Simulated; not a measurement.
# Mn, a composed functional: a self-consistent calculation at fixed positions

Program: an electronic-structure code (development build), plane waves with its own PAW datasets. The system is an isolated atom, molecule or cluster in a periodic box.

## Input

Lengths are in Å, energies in eV and positions fractional. Keys for the starting density, mixing and convergence are left out.

```yaml
crystal:
  lattice:
    - [8.206942, 0.0, 0.0]
    - [0.0, 8.429497, 0.0]
    - [0.0, 0.0, 8.825855]
  atoms:
    - { symbol: Mn, position: [0.5, 0.5, 0.5], spin: 5.0 }
kpoints:
  mp_grid: { grid: [1, 1, 1], shift: [0.0, 0.0, 0.0] }
magnetization:
  spin_polarized: true
scf:
  occupations: { method: gaussian, width: 0.1467 }
hamiltonian:
  pseudopotentials: { kind: paw }
  xc: { exchange: rpbe, correlation: lda }
basis:
  ecutwfc: 420
```

## Result

- Free energy: -3927.8942 eV per cell, -3927.8942 eV per atom (its zero depends on the PAW datasets)
- Energy extrapolated to zero smearing: -3927.8933 eV per cell
- Valence electrons: 15
- k-points at the start of the run: 1
- Spin: collinear
- Total spin moment of the cell: about 5.0 μB

Electrons near each atom are the smooth valence density's integral over a sphere (radii in Å: Mn 1.40). The spheres may overlap, only waves up to 11 Å⁻¹ are summed, and the values aren't ionic charges. The spin moments are the program's own, from other spheres that don't overlap.

| Atom | Electrons | Spin moment, μB |
|---|---|---|
| Mn 1 | 13.53 | 5.01 |

Long-wave Fourier components of the smooth valence density, as its integral over the cell times exp(-iG·r), in electrons:

| h k l | d, Å | Re | Im |
|---|---|---|---|
| 0 0 1 | 8.826 | -14.1 | 0.00 |
| 0 1 0 | 8.430 | -14.0 | 0.00 |
| 1 0 0 | 8.207 | -14.0 | 0.00 |
| 0 1 1 | 6.096 | 13.3 | 0.00 |
| 0 1 -1 | 6.096 | 13.3 | 0.00 |
| 1 0 1 | 6.010 | 13.3 | 0.00 |
| 1 0 -1 | 6.010 | 13.3 | 0.00 |
| 1 1 0 | 5.880 | 13.2 | 0.00 |
| 1 -1 0 | 5.880 | 13.2 | 0.00 |
| 1 1 1 | 4.894 | -12.6 | 0.00 |
| 1 1 -1 | 4.894 | -12.6 | 0.00 |
| 1 -1 1 | 4.894 | -12.6 | 0.00 |
| 1 -1 -1 | 4.894 | -12.6 | 0.00 |
| 0 0 2 | 4.413 | 12.2 | 0.00 |

This state isn't known to be the ground state.
